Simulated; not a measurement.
# Sc2F8Ge2, PBE: a self-consistent calculation at fixed positions

Program: an electronic-structure code (development build), plane waves with its own PAW datasets. The cell is a known structure type with other elements put in, then strained and with its atoms displaced. It was generated, and needn't be a real material.

## Input

Lengths are in Å, energies in eV and positions fractional. Keys for the starting density, mixing and convergence are left out.

```yaml
crystal:
  lattice:
    - [-0.031177, 5.135397, 0.056563]
    - [5.146434, -0.031177, 0.044284]
    - [2.509623, 2.490793, -5.345874]
  atoms:
    - { symbol: Sc, position: [0.5048, 0.498447, 0.011402] }
    - { symbol: Sc, position: [0.249149, 0.747617, 0.498217] }
    - { symbol: F, position: [0.264558, 0.340713, 0.839302] }
    - { symbol: F, position: [0.097609, 0.160817, 0.328301] }
    - { symbol: F, position: [0.912877, 0.808598, 0.829117] }
    - { symbol: F, position: [0.571483, 0.517198, 0.316923] }
    - { symbol: F, position: [0.500103, 0.908041, 0.661929] }
    - { symbol: F, position: [0.640552, 0.084712, 0.169491] }
    - { symbol: F, position: [0.830917, 0.411144, 0.677428] }
    - { symbol: F, position: [0.173704, 0.746426, 0.178528] }
    - { symbol: Ge, position: [0.018115, 0.013102, 0.996605] }
    - { symbol: Ge, position: [0.738594, 0.242389, 0.512244] }
kpoints:
  mp_grid: { grid: [4, 4, 4], shift: [0.5, 0.0, 0.0] }
magnetization:
  spin_polarized: false
scf:
  occupations: { method: gaussian, width: 0.015 }
  lower_state_search: "off"
hamiltonian:
  pseudopotentials: { kind: paw }
  xc: pbe
basis:
  ecutwfc: 420
```

## Result

- Free energy: -19331.4771 eV per cell, -1610.9564 eV per atom (its zero depends on the PAW datasets)
- Energy extrapolated to zero smearing: -19331.4760 eV per cell
- Valence electrons: 106
- k-points at the start of the run: 32
- Spin: not polarised

Electrons near each atom are the smooth valence density's integral over a sphere (radii in Å: Sc 1.40, F 0.96, Ge 1.40). The spheres may overlap, only waves up to 11 Å⁻¹ are summed, and the values aren't ionic charges.

| Atom | Electrons |
|---|---|
| Sc 1 | 9.64 |
| Sc 2 | 9.60 |
| F 3 | 6.81 |
| F 4 | 6.76 |
| F 5 | 6.76 |
| F 6 | 6.77 |
| F 7 | 6.80 |
| F 8 | 6.76 |
| F 9 | 6.80 |
| F 10 | 6.78 |
| Ge 11 | 13.86 |
| Ge 12 | 14.03 |

Long-wave Fourier components of the smooth valence density, as its integral over the cell times exp(-iG·r), in electrons:

| h k l | d, Å | Re | Im |
|---|---|---|---|
| 0 0 1 | 5.395 | 0.52 | -0.25 |
| 1 0 0 | 4.677 | 2.34 | 3.09 |
| 0 1 0 | 4.677 | 4.80 | -5.13 |
| 0 1 1 | 4.613 | 4.31 | 3.09 |
| 1 0 1 | 4.596 | 2.49 | -3.85 |
| 1 -1 0 | 3.657 | 0.02 | -1.60 |
| 1 1 1 | 3.612 | -1.29 | -2.99 |
| 1 1 0 | 3.041 | 30.7 | -0.76 |
| 1 -1 -1 | 3.032 | 31.8 | -0.03 |
| 1 -1 1 | 3.022 | 32.4 | -2.79 |
| 1 0 -1 | 2.977 | 11.0 | -10.5 |
| 0 1 -1 | 2.973 | 5.70 | 6.90 |
| 1 1 2 | 2.963 | 29.1 | -2.36 |
| 0 1 2 | 2.924 | 8.09 | -9.64 |

This state isn't known to be the ground state.
